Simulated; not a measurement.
# ClBi2O4Yb, r2SCAN: a self-consistent calculation at fixed positions

Program: an electronic-structure code (development build), plane waves with its own PAW datasets. The cell matches entry 1526506 of the Crystallography Open Database, at 1.003 times its volume per atom.

## Input

Lengths are in Å, energies in eV and positions fractional. Keys for the starting density, mixing and convergence are left out.

```yaml
crystal:
  lattice:
    - [3.83109298, 0.0, 0.0]
    - [0.0, 3.83109298, 0.0]
    - [0.0, 0.0, 8.86523984]
  atoms:
    - { symbol: Cl, position: [0.0, 0.0, 0.5] }
    - { symbol: Bi, position: [0.5, 0.5, 0.7194] }
    - { symbol: Bi, position: [0.5, 0.5, 0.2806] }
    - { symbol: O, position: [0.5, 0.0, 0.847] }
    - { symbol: O, position: [0.0, 0.5, 0.847] }
    - { symbol: O, position: [0.5, 0.0, 0.153] }
    - { symbol: O, position: [0.0, 0.5, 0.153] }
    - { symbol: Yb, position: [0.0, 0.0, 0.0] }
kpoints:
  mp_grid: { grid: [5, 5, 2], shift: [0.0, 0.0, 0.5] }
magnetization:
  spin_polarized: false
scf:
  occupations: { method: fermi_dirac, width: 0.0595 }
  lower_state_search: standard
hamiltonian:
  pseudopotentials: { kind: paw }
  xc: r2scan
basis:
  ecutwfc: 500
```

## Result

- Free energy: -41991.6110 eV per cell, -5248.9514 eV per atom (its zero depends on the PAW datasets)
- Energy extrapolated to zero smearing: -41991.5587 eV per cell
- Valence electrons: 85
- k-points at the start of the run: 6
- Spin: not polarised

Electrons near each atom are the smooth valence density's integral over a sphere (radii in Å: Cl 1.28, Bi 1.40, O 0.95, Yb 1.40). The spheres may overlap, only waves up to 11 Å⁻¹ are summed, and the values aren't ionic charges.

| Atom | Electrons |
|---|---|
| Cl 1 | 6.21 |
| Bi 2 | 12.72 |
| Bi 3 | 12.72 |
| O 4 | 5.73 |
| O 5 | 5.73 |
| O 6 | 5.73 |
| O 7 | 5.73 |
| Yb 8 | 22.04 |

Long-wave Fourier components of the smooth valence density, as its integral over the cell times exp(-iG·r), in electrons:

| h k l | d, Å | Re | Im |
|---|---|---|---|
| 0 0 1 | 8.865 | 24.3 | 0.00 |
| 0 0 2 | 4.433 | -2.38 | 0.00 |
| 0 1 0 | 3.831 | 3.87 | 0.00 |
| 1 0 0 | 3.831 | 3.87 | 0.00 |
| 0 1 1 | 3.517 | 17.1 | 0.00 |
| 0 1 -1 | 3.517 | 17.1 | 0.00 |
| 1 0 1 | 3.517 | 17.1 | 0.00 |
| 1 0 -1 | 3.517 | 17.1 | 0.00 |
| 0 0 3 | 2.955 | 3.84 | 0.00 |
| 0 1 2 | 2.898 | 33.3 | 0.00 |
| 0 1 -2 | 2.898 | 33.3 | 0.00 |
| 1 0 2 | 2.898 | 33.3 | 0.00 |
| 1 0 -2 | 2.898 | 33.3 | 0.00 |
| 1 1 0 | 2.709 | 15.4 | 0.00 |

This state isn't known to be the ground state.
